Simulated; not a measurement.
# Eu2LuH6, PBE: a self-consistent calculation at fixed positions

Program: an electronic-structure code (development build), plane waves with its own PAW datasets. The cell is a known structure type with other elements put in, then strained and with its atoms displaced. It was generated, and needn't be a real material.

## Input

Lengths are in Å, energies in eV and positions fractional. Keys for the starting density, mixing and convergence are left out.

```yaml
crystal:
  lattice:
    - [5.633234, 0.03308, 0.026906]
    - [-2.787969, 5.026812, 0.142083]
    - [0.020037, 0.133743, 4.12899]
  atoms:
    - { symbol: Eu, position: [0.328725, 0.672766, 0.260328] }
    - { symbol: Eu, position: [0.658193, 0.334581, 0.726092] }
    - { symbol: Lu, position: [0.987571, 0.996664, 0.982816] }
    - { symbol: H, position: [0.814775, 0.179561, 0.209535] }
    - { symbol: H, position: [0.805306, 0.634202, 0.255629] }
    - { symbol: H, position: [0.349741, 0.176246, 0.246106] }
    - { symbol: H, position: [0.16339, 0.819161, 0.769213] }
    - { symbol: H, position: [0.653367, 0.822231, 0.782338] }
    - { symbol: H, position: [0.179267, 0.345678, 0.747763] }
kpoints:
  mp_grid: { grid: [4, 4, 5], shift: [0.5, 0.5, 0.0] }
magnetization:
  spin_polarized: true
scf:
  occupations: { method: fermi_dirac }
hamiltonian:
  pseudopotentials: { kind: paw }
  xc: pbe
basis:
  ecutwfc: 420
```

## Result

- Free energy: -32363.8980 eV per cell, -3595.9887 eV per atom (its zero depends on the PAW datasets)
- Energy extrapolated to zero smearing: -32363.8300 eV per cell
- Valence electrons: 65
- k-points at the start of the run: 40
- Spin: collinear
- Total spin moment of the cell: about 14.5 μB

Electrons near each atom are the smooth valence density's integral over a sphere (radii in Å: Eu 1.40, Lu 1.40, H 0.66). The spheres may overlap, only waves up to 11 Å⁻¹ are summed, and the values aren't ionic charges. The spin moments are the program's own, from other spheres that don't overlap.

| Atom | Electrons | Spin moment, μB |
|---|---|---|
| Eu 1 | 14.77 | 6.65 |
| Eu 2 | 14.78 | 6.58 |
| Lu 3 | 23.13 | 0.04 |
| H 4 | 0.66 | -0.01 |
| H 5 | 0.66 | -0.01 |
| H 6 | 0.64 | -0.01 |
| H 7 | 0.67 | -0.01 |
| H 8 | 0.69 | -0.01 |
| H 9 | 0.67 | -0.01 |

Long-wave Fourier components of the smooth valence density, as its integral over the cell times exp(-iG·r), in electrons:

| h k l | d, Å | Re | Im |
|---|---|---|---|
| 0 1 0 | 5.035 | 8.75 | 0.68 |
| 1 0 0 | 4.939 | 8.07 | 1.21 |
| 1 -1 0 | 4.893 | 8.49 | 0.24 |
| 0 0 1 | 4.123 | 17.9 | 2.06 |
| 0 1 1 | 3.293 | 35.9 | 2.80 |
| 1 0 1 | 3.228 | 2.70 | 2.34 |
| 1 -1 -1 | 3.189 | 2.71 | -1.15 |
| 1 -1 1 | 3.118 | 34.0 | 5.17 |
| 1 0 -1 | 3.106 | 34.2 | -0.54 |
| 0 1 -1 | 3.096 | 2.98 | -0.49 |
| 1 1 0 | 2.898 | 34.2 | 1.96 |
| 1 -2 0 | 2.870 | 33.9 | 2.24 |
| 2 -1 0 | 2.816 | 33.2 | 4.05 |
| 0 2 0 | 2.518 | 4.65 | 1.00 |

This state isn't known to be the ground state.
